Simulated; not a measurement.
# AlTmF6Ba2, PBE: a self-consistent calculation at fixed positions

Program: an electronic-structure code (development build), plane waves with its own PAW datasets. The cell is a known structure type with other elements put in, at an estimated volume. It was generated, and needn't be a real material.

## Input

Lengths are in Å, energies in eV and positions fractional. Keys for the starting density, mixing and convergence are left out.

```yaml
crystal:
  lattice:
    - [0.0, 4.309301, 4.309301]
    - [4.309301, 0.0, 4.309301]
    - [4.309301, 4.309301, 0.0]
  atoms:
    - { symbol: Al, position: [0.0, 0.0, 0.0] }
    - { symbol: Tm, position: [0.5, 0.5, 0.5] }
    - { symbol: F, position: [0.75, 0.25, 0.25] }
    - { symbol: F, position: [0.25, 0.75, 0.25] }
    - { symbol: F, position: [0.25, 0.75, 0.75] }
    - { symbol: F, position: [0.75, 0.25, 0.75] }
    - { symbol: F, position: [0.25, 0.25, 0.75] }
    - { symbol: F, position: [0.75, 0.75, 0.25] }
    - { symbol: Ba, position: [0.25, 0.25, 0.25] }
    - { symbol: Ba, position: [0.75, 0.75, 0.75] }
kpoints:
  mp_grid: { grid: [4, 4, 4], shift: [0.0, 0.0, 0.0] }
magnetization:
  spin_polarized: false
scf:
  occupations: { method: fermi_dirac, width: 0.0241 }
  lower_state_search: "off"
hamiltonian:
  pseudopotentials: { kind: paw }
  xc: pbe
basis:
  ecutwfc: 420
```

## Result

- Free energy: -30207.6051 eV per cell, -3020.7605 eV per atom (its zero depends on the PAW datasets)
- Energy extrapolated to zero smearing: -30207.5753 eV per cell
- Valence electrons: 88
- k-points at the start of the run: 8
- Spin: not polarised

Electrons near each atom are the smooth valence density's integral over a sphere (radii in Å: Al 1.40, Tm 1.40, F 0.96, Ba 1.40). The spheres may overlap, only waves up to 11 Å⁻¹ are summed, and the values aren't ionic charges.

| Atom | Electrons |
|---|---|
| Al 1 | 2.15 |
| Tm 2 | 21.49 |
| F 3 | 6.73 |
| F 4 | 6.73 |
| F 5 | 6.73 |
| F 6 | 6.73 |
| F 7 | 6.73 |
| F 8 | 6.73 |
| Ba 9 | 7.43 |
| Ba 10 | 7.43 |

Long-wave Fourier components of the smooth valence density, as its integral over the cell times exp(-iG·r), in electrons:

| h k l | d, Å | Re | Im |
|---|---|---|---|
| 0 0 1 | 4.976 | -17.9 | 0.00 |
| 0 1 0 | 4.976 | -17.9 | 0.00 |
| 1 0 0 | 4.976 | -17.9 | 0.00 |
| 1 1 1 | 4.976 | -17.9 | 0.00 |
| 0 1 1 | 4.309 | 21.3 | 0.00 |
| 1 0 1 | 4.309 | 21.3 | 0.00 |
| 1 1 0 | 4.309 | 21.3 | 0.00 |
| 0 1 -1 | 3.047 | 12.6 | 0.00 |
| 1 0 -1 | 3.047 | 12.6 | 0.00 |
| 1 1 2 | 3.047 | 12.6 | 0.00 |
| 1 2 1 | 3.047 | 12.6 | 0.00 |
| 1 -1 0 | 3.047 | 12.6 | 0.00 |
| 2 1 1 | 3.047 | 12.6 | 0.00 |
| 0 1 2 | 2.599 | -14.4 | 0.00 |

This state isn't known to be the ground state.
